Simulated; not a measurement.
# Pd3Hg3Y3, HSE06: a self-consistent calculation at fixed positions

Program: an electronic-structure code (development build), plane waves with its own PAW datasets. The cell is a known structure type with other elements put in, then strained and with its atoms displaced. It was generated, and needn't be a real material.

## Input

Lengths are in Å, energies in eV and positions fractional. Keys for the starting density, mixing and convergence are left out.

```yaml
crystal:
  lattice:
    - [3.883838, 6.75143, -0.027302]
    - [-3.918595, 6.771497, 0.039992]
    - [-0.032579, 0.003547, 3.76506]
  atoms:
    - { symbol: Pd, position: [0.003305, 0.000116, 0.499115] }
    - { symbol: Hg, position: [0.249228, 0.756576, 0.990844] }
    - { symbol: Hg, position: [0.753263, 0.00269, 0.000114] }
    - { symbol: Hg, position: [0.001087, 0.244615, 0.009119] }
    - { symbol: Pd, position: [0.331974, 0.333285, 0.002449] }
    - { symbol: Pd, position: [0.67494, 0.662586, 0.992915] }
    - { symbol: "Y", position: [0.583952, 0.412286, 0.506619] }
    - { symbol: "Y", position: [0.415256, 0.00332, 0.500883] }
    - { symbol: "Y", position: [0.002206, 0.5853, 0.495371] }
kpoints:
  mp_grid: { grid: [2, 2, 3], shift: [0, 0, 0] }
magnetization:
  spin_polarized: false
scf:
  occupations: { method: fermi_dirac }
hamiltonian:
  pseudopotentials: { kind: paw }
  xc: hse06
basis:
  ecutwfc: 420
```

## Result

The hybrid ran on the mesh above. Its free energy and density were then corrected to a 3×3×5 mesh, by adding the change that a PBE run showed between the two meshes.

- Free energy: -73936.3983 eV per cell, -8215.1554 eV per atom (its zero depends on the PAW datasets)
- Valence electrons: 147
- k-points at the start of the run: 8
- Spin: not polarised

Electrons near each atom are the smooth valence density's integral over a sphere (radii in Å: Pd 1.40, Hg 1.40, Y 1.40). The spheres may overlap, only waves up to 11 Å⁻¹ are summed, and the values aren't ionic charges.

| Atom | Electrons |
|---|---|
| Pd 1 | 17.51 |
| Hg 2 | 18.69 |
| Hg 3 | 18.69 |
| Hg 4 | 18.70 |
| Pd 5 | 17.37 |
| Pd 6 | 17.35 |
| Y 7 | 8.72 |
| Y 8 | 8.73 |
| Y 9 | 8.73 |

Long-wave Fourier components of the smooth valence density, as its integral over the cell times exp(-iG·r), in electrons:

| h k l | d, Å | Re | Im |
|---|---|---|---|
| 0 1 0 | 6.773 | 12.6 | -0.85 |
| 1 1 0 | 6.761 | 12.1 | -0.35 |
| 1 0 0 | 6.743 | 12.7 | -0.29 |
| 1 2 0 | 3.912 | 20.2 | 16.1 |
| 1 -1 0 | 3.901 | 18.9 | 15.3 |
| 2 1 0 | 3.894 | 18.2 | -18.0 |
| 0 0 1 | 3.765 | 38.1 | 0.43 |
| 0 2 0 | 3.386 | -1.72 | -0.76 |
| 2 2 0 | 3.381 | -1.32 | -1.00 |
| 2 0 0 | 3.371 | -3.41 | 0.19 |
| 0 1 1 | 3.313 | -8.89 | -0.50 |
| 1 0 -1 | 3.307 | -6.56 | 1.95 |
| 1 1 1 | 3.292 | -7.06 | 0.43 |
| 1 1 -1 | 3.287 | -7.07 | -1.24 |

This state isn't known to be the ground state.
